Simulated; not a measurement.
# Bi3BaRb2Sb2, LDA: a self-consistent calculation at fixed positions

Program: an electronic-structure code (development build), plane waves with its own PAW datasets. The cell is a stack of two films. It was generated, and needn't be a real material.

## Input

Lengths are in Å, energies in eV and positions fractional. Keys for the starting density, mixing and convergence are left out.

```yaml
crystal:
  lattice:
    - [4.925669, -0.002857, -0.011109]
    - [0.002857, -4.892388, 0.043405]
    - [-0.028037, -0.109547, 12.355689]
  atoms:
    - { symbol: Bi, position: [0.001263, 0.868408, 0.123713] }
    - { symbol: Bi, position: [0.555143, 0.908508, 0.310426] }
    - { symbol: Bi, position: [0.506826, 0.336793, 0.099722] }
    - { symbol: Ba, position: [0.029589, 0.32415, 0.297064] }
    - { symbol: Rb, position: [0.142675, 0.713759, 0.585888] }
    - { symbol: Rb, position: [0.593584, 0.267348, 0.858575] }
    - { symbol: Sb, position: [0.576987, 0.221606, 0.571083] }
    - { symbol: Sb, position: [0.158087, 0.76323, 0.861496] }
kpoints:
  mp_grid: { grid: [4, 4, 2], shift: [0.5, 0.5, 0.5] }
magnetization:
  spin_polarized: false
scf:
  occupations: { method: fermi_dirac }
  lower_state_search: "off"
hamiltonian:
  pseudopotentials: { kind: paw }
  xc: lda
basis:
  ecutwfc: 420
```

## Result

- Free energy: -61050.1933 eV per cell, -7631.2742 eV per atom (its zero depends on the PAW datasets)
- Energy extrapolated to zero smearing: -61050.0660 eV per cell
- Valence electrons: 103
- k-points at the start of the run: 16
- Spin: not polarised

Electrons near each atom are the smooth valence density's integral over a sphere (radii in Å: Bi 1.40, Ba 1.40, Rb 1.40, Sb 1.40). The spheres may overlap, only waves up to 11 Å⁻¹ are summed, and the values aren't ionic charges.

| Atom | Electrons |
|---|---|
| Bi 1 | 12.83 |
| Bi 2 | 12.89 |
| Bi 3 | 12.83 |
| Ba 4 | 7.48 |
| Rb 5 | 7.50 |
| Rb 6 | 7.53 |
| Sb 7 | 13.01 |
| Sb 8 | 13.00 |

Long-wave Fourier components of the smooth valence density, as its integral over the cell times exp(-iG·r), in electrons:

| h k l | d, Å | Re | Im |
|---|---|---|---|
| 0 0 1 | 12.354 | 8.18 | -12.4 |
| 0 0 2 | 6.177 | -3.29 | -8.36 |
| 1 0 0 | 4.926 | -10.0 | -2.78 |
| 0 1 0 | 4.892 | 9.63 | -0.86 |
| 1 0 -1 | 4.582 | 0.44 | -6.91 |
| 0 1 1 | 4.576 | -4.12 | -1.23 |
| 1 0 1 | 4.568 | 15.6 | -4.47 |
| 0 1 -1 | 4.521 | -0.87 | 13.8 |
| 0 0 3 | 4.118 | -13.6 | 15.2 |
| 0 1 2 | 3.869 | -15.8 | -4.90 |
| 1 0 -2 | 3.860 | -9.10 | -0.92 |
| 1 0 2 | 3.843 | -0.17 | 1.87 |
| 0 1 -2 | 3.802 | 5.58 | -10.0 |
| 1 1 0 | 3.473 | 17.6 | 30.4 |

This state isn't known to be the ground state.
